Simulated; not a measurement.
# B4Te4La2, r2SCAN: a self-consistent calculation at fixed positions

Program: an electronic-structure code (development build), plane waves with its own PAW datasets. The cell is a known structure type with other elements put in, at an estimated volume. It was generated, and needn't be a real material.

## Input

Lengths are in Å, energies in eV and positions fractional. Keys for the starting density, mixing and convergence are left out.

```yaml
crystal:
  lattice:
    - [0.0, 4.353926, 0.0]
    - [4.449128, 0.0, 0.0]
    - [2.224564, 2.176963, -11.048774]
  atoms:
    - { symbol: B, position: [0.606, 0.356, 0.288] }
    - { symbol: B, position: [0.394, 0.644, 0.712] }
    - { symbol: Te, position: [0.9629, 0.7129, 0.5742] }
    - { symbol: Te, position: [0.0371, 0.2871, 0.4258] }
    - { symbol: Te, position: [0.4619, 0.2119, 0.5762] }
    - { symbol: Te, position: [0.5381, 0.7881, 0.4238] }
    - { symbol: La, position: [0.165, 0.915, 0.17] }
    - { symbol: La, position: [0.835, 0.085, 0.83] }
    - { symbol: B, position: [0.716, 0.466, 0.068] }
    - { symbol: B, position: [0.284, 0.534, 0.932] }
kpoints:
  mp_grid: { grid: [4, 4, 2], shift: [0.5, 0.5, 0.0] }
magnetization:
  spin_polarized: false
scf:
  occupations: { method: fermi_dirac, width: 0.12 }
  lower_state_search: "off"
hamiltonian:
  pseudopotentials: { kind: paw }
  xc: r2scan
basis:
  ecutwfc: 500
```

## Result

- Free energy: -41121.7552 eV per cell, -4112.1755 eV per atom (its zero depends on the PAW datasets)
- Energy extrapolated to zero smearing: -41121.6205 eV per cell
- Valence electrons: 98
- k-points at the start of the run: 16
- Spin: not polarised

Electrons near each atom are the smooth valence density's integral over a sphere (radii in Å: B 1.15, Te 1.40, La 1.40). The spheres may overlap, only waves up to 11 Å⁻¹ are summed, and the values aren't ionic charges.

| Atom | Electrons |
|---|---|
| B 1 | 2.30 |
| B 2 | 2.30 |
| Te 3 | 14.43 |
| Te 4 | 14.43 |
| Te 5 | 14.44 |
| Te 6 | 14.44 |
| La 7 | 8.04 |
| La 8 | 8.04 |
| B 9 | 2.09 |
| B 10 | 2.09 |

Long-wave Fourier components of the smooth valence density, as its integral over the cell times exp(-iG·r), in electrons:

| h k l | d, Å | Re | Im |
|---|---|---|---|
| 0 0 1 | 11.049 | -40.8 | 0.00 |
| 0 0 2 | 5.524 | 21.9 | 0.00 |
| 0 1 0 | 4.362 | 4.63 | 0.00 |
| 0 1 1 | 4.362 | 4.63 | 0.00 |
| 1 0 0 | 4.272 | 2.35 | 0.00 |
| 1 0 1 | 4.272 | -2.36 | 0.00 |
| 0 1 2 | 3.808 | -0.24 | 0.00 |
| 0 1 -1 | 3.808 | -0.24 | 0.00 |
| 1 0 2 | 3.748 | -6.79 | 0.00 |
| 1 0 -1 | 3.748 | 6.78 | 0.00 |
| 0 0 3 | 3.683 | -13.9 | 0.00 |
| 0 1 3 | 3.135 | -8.02 | 0.00 |
| 0 1 -2 | 3.135 | -8.03 | 0.00 |
| 1 0 3 | 3.102 | -4.50 | 0.00 |

This state isn't known to be the ground state.
